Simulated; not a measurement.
# Be2O2, PBE: a self-consistent calculation at fixed positions

Program: an electronic-structure code (development build), plane waves with its own PAW datasets. The cell matches entry 9014346 of the Crystallography Open Database, at 0.993 times its volume per atom.

## Input

Lengths are in Å, energies in eV and positions fractional. Keys for the starting density, mixing and convergence are left out.

```yaml
crystal:
  lattice:
    - [2.692343, 0.0, 0.0]
    - [-1.346171, 2.331641, 0.0]
    - [0.0, 0.0, 4.367935]
  atoms:
    - { symbol: Be, position: [0.33333, 0.66667, 0.0] }
    - { symbol: Be, position: [0.66666, 0.33333, 0.5] }
    - { symbol: O, position: [0.33333, 0.66667, 0.3782] }
    - { symbol: O, position: [0.66666, 0.33333, 0.8782] }
kpoints:
  mp_grid: { grid: [8, 8, 4], shift: [0.0, 0.0, 0.5] }
magnetization:
  spin_polarized: false
scf:
  occupations: { method: fermi_dirac }
  lower_state_search: "off"
hamiltonian:
  pseudopotentials: { kind: paw }
  xc: pbe
basis:
  ecutwfc: 420
```

## Result

- Free energy: -1326.3986 eV per cell, -331.5997 eV per atom (its zero depends on the PAW datasets)
- Energy extrapolated to zero smearing: -1326.3986 eV per cell
- Valence electrons: 16
- k-points at the start of the run: 20
- Spin: not polarised

Electrons near each atom are the smooth valence density's integral over a sphere (radii in Å: Be 1.31, O 0.95). The spheres may overlap, only waves up to 11 Å⁻¹ are summed, and the values aren't ionic charges.

| Atom | Electrons |
|---|---|
| Be 1 | 4.47 |
| Be 2 | 4.47 |
| O 3 | 5.94 |
| O 4 | 5.94 |

Long-wave Fourier components of the smooth valence density, as its integral over the cell times exp(-iG·r), in electrons:

| h k l | d, Å | Re | Im |
|---|---|---|---|
| 1 0 0 | 2.332 | -3.98 | 0.00 |
| 1 -1 0 | 2.332 | -3.98 | 0.00 |
| 0 1 0 | 2.332 | -3.98 | 0.00 |
| 0 0 2 | 2.184 | 0.65 | 6.95 |
| 1 0 1 | 2.057 | -3.86 | 3.79 |
| 1 0 -1 | 2.057 | 3.86 | 3.79 |
| 1 -1 1 | 2.057 | 3.86 | -3.79 |
| 1 -1 -1 | 2.057 | -3.86 | -3.79 |
| 0 1 1 | 2.057 | 3.86 | -3.79 |
| 0 1 -1 | 2.057 | -3.86 | -3.79 |
| 0 1 2 | 1.594 | -0.09 | -2.07 |
| 0 1 -2 | 1.594 | -0.09 | 2.07 |
| 1 0 2 | 1.594 | -0.09 | -2.07 |
| 1 0 -2 | 1.594 | -0.09 | 2.07 |

This state isn't known to be the ground state.
